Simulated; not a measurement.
# Mn2V2As2, PBE with spin-orbit coupling: a self-consistent calculation at fixed positions

Program: an electronic-structure code (development build), plane waves with its own PAW datasets. The cell matches entry 1008988 of the Crystallography Open Database, at 1.020 times its volume per atom.

## Input

Lengths are in Å, energies in eV and positions fractional. Keys for the starting density, mixing and convergence are left out.

```yaml
crystal:
  lattice:
    - [3.746269, 0.0, 0.0]
    - [0.0, 3.746269, 0.0]
    - [0.0, 0.0, 6.525273]
  atoms:
    - { symbol: Mn, position: [0.0, 0.5, 0.351] }
    - { symbol: Mn, position: [0.5, 0.0, 0.649] }
    - { symbol: V, position: [0.0, 0.0, 0.0] }
    - { symbol: V, position: [0.5, 0.5, 0.0] }
    - { symbol: As, position: [0.0, 0.5, 0.727] }
    - { symbol: As, position: [0.5, 0.0, 0.273] }
kpoints:
  mp_grid: { grid: [5, 5, 3], shift: [0.5, 0.5, 0.5] }
magnetization:
  noncollinear: true
  spin_orbit: true
scf:
  occupations: { method: gaussian, width: 0.0152 }
hamiltonian:
  pseudopotentials: { kind: paw_fr }
  xc: pbe
basis:
  ecutwfc: 420
```

## Result

- Free energy: -23335.5212 eV per cell, -3889.2535 eV per atom (its zero depends on the PAW datasets)
- Energy extrapolated to zero smearing: -23335.5198 eV per cell
- Valence electrons: 86
- k-points at the start of the run: 12
- Spin: spinor wavefunctions, with every site's spin moment under 0.01 μB

Electrons near each atom are the smooth valence density's integral over a sphere (radii in Å: Mn 1.40, V 1.40, As 1.40). The spheres may overlap, only waves up to 11 Å⁻¹ are summed, and the values aren't ionic charges.

| Atom | Electrons |
|---|---|
| Mn 1 | 14.36 |
| Mn 2 | 14.36 |
| V 3 | 12.37 |
| V 4 | 12.37 |
| As 5 | 14.37 |
| As 6 | 14.37 |

Long-wave Fourier components of the smooth valence density, as its integral over the cell times exp(-iG·r), in electrons:

| h k l | d, Å | Re | Im |
|---|---|---|---|
| 0 0 1 | 6.525 | 3.14 | 0.00 |
| 0 0 2 | 3.263 | -9.06 | 0.00 |
| 0 1 1 | 3.249 | 0.00 | -3.28 |
| 0 1 -1 | 3.249 | 0.00 | 3.28 |
| 1 0 1 | 3.249 | 0.00 | 3.28 |
| 1 0 -1 | 3.249 | 0.00 | -3.28 |
| 1 1 0 | 2.649 | -22.5 | 0.00 |
| 1 -1 0 | 2.649 | -22.5 | 0.00 |
| 0 1 2 | 2.460 | 0.00 | -12.2 |
| 0 1 -2 | 2.460 | 0.00 | 12.2 |
| 1 0 2 | 2.460 | 0.00 | 12.2 |
| 1 0 -2 | 2.460 | 0.00 | -12.2 |
| 1 1 1 | 2.454 | 27.2 | 0.00 |
| 1 1 -1 | 2.454 | 27.2 | 0.00 |

A later search on this cell and these settings reached a state 283 meV per atom lower, so the state above isn't the ground state.
